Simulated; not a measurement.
# Ge2Th2O8, a composed functional: a self-consistent calculation at fixed positions

Program: an electronic-structure code (development build), plane waves with its own PAW datasets. The cell is strained, with displaced atoms. It was generated, and needn't be a real material.

## Input

Lengths are in Å, energies in eV and positions fractional. Keys for the starting density, mixing and convergence are left out.

```yaml
crystal:
  lattice:
    - [-3.615243, 3.597203, 3.291265]
    - [3.589837, -3.59824, 3.264321]
    - [3.591036, 3.574033, -3.292412]
  atoms:
    - { symbol: Ge, position: [0.507642, 0.507618, 0.004999] }
    - { symbol: Ge, position: [0.245239, 0.753111, 0.497948] }
    - { symbol: Th, position: [0.997894, 0.997735, 0.996791] }
    - { symbol: Th, position: [0.736957, 0.237238, 0.502029] }
    - { symbol: O, position: [0.50235, 0.319892, 0.181545] }
    - { symbol: O, position: [0.08098, 0.400377, 0.326479] }
    - { symbol: O, position: [0.136088, 0.323308, 0.831411] }
    - { symbol: O, position: [0.077474, 0.753208, 0.683001] }
    - { symbol: O, position: [0.254765, 0.939107, 0.326496] }
    - { symbol: O, position: [0.679616, 0.498741, 0.819712] }
    - { symbol: O, position: [0.603944, 0.919235, 0.672354] }
    - { symbol: O, position: [0.674485, 0.859843, 0.183112] }
kpoints:
  mp_grid: { grid: [4, 4, 4], shift: [0.0, 0.5, 0.5] }
magnetization:
  spin_polarized: false
scf:
  occupations: { method: cold, width: 0.0111 }
  lower_state_search: "off"
hamiltonian:
  pseudopotentials: { kind: paw }
  xc: { exchange: { b88: 0.73, rpbe: 0.27 }, correlation: lda }
basis:
  ecutwfc: 420
```

## Result

- Free energy: -40069.8130 eV per cell, -3339.1511 eV per atom (its zero depends on the PAW datasets)
- Energy extrapolated to zero smearing: -40069.8130 eV per cell
- Valence electrons: 100
- k-points at the start of the run: 32
- Spin: not polarised

Electrons near each atom are the smooth valence density's integral over a sphere (radii in Å: Ge 1.40, Th 1.40, O 0.95). The spheres may overlap, only waves up to 11 Å⁻¹ are summed, and the values aren't ionic charges.

| Atom | Electrons |
|---|---|
| Ge 1 | 14.99 |
| Ge 2 | 15.33 |
| Th 3 | 8.58 |
| Th 4 | 8.61 |
| O 5 | 5.82 |
| O 6 | 5.85 |
| O 7 | 5.81 |
| O 8 | 5.85 |
| O 9 | 5.87 |
| O 10 | 5.85 |
| O 11 | 5.86 |
| O 12 | 5.87 |

Long-wave Fourier components of the smooth valence density, as its integral over the cell times exp(-iG·r), in electrons:

| h k l | d, Å | Re | Im |
|---|---|---|---|
| 1 -1 0 | 5.091 | -0.34 | -0.35 |
| 0 0 1 | 5.057 | -0.38 | -0.39 |
| 1 0 -1 | 4.860 | -4.13 | 4.94 |
| 0 1 -1 | 4.839 | -6.14 | -5.45 |
| 1 0 0 | 4.838 | -6.06 | -5.22 |
| 0 1 0 | 4.823 | -4.64 | 6.15 |
| 1 -1 -1 | 3.590 | 38.2 | 0.92 |
| 1 -1 1 | 3.586 | 38.4 | 0.10 |
| 1 1 -1 | 3.278 | -0.56 | -2.19 |
| 2 -1 -1 | 2.897 | -11.9 | -12.6 |
| 2 -1 0 | 2.891 | -13.6 | 14.2 |
| 1 0 -2 | 2.885 | -13.8 | -14.8 |
| 1 -2 1 | 2.884 | -12.8 | -13.5 |
| 1 -2 0 | 2.882 | -13.3 | 12.4 |

This state isn't known to be the ground state.
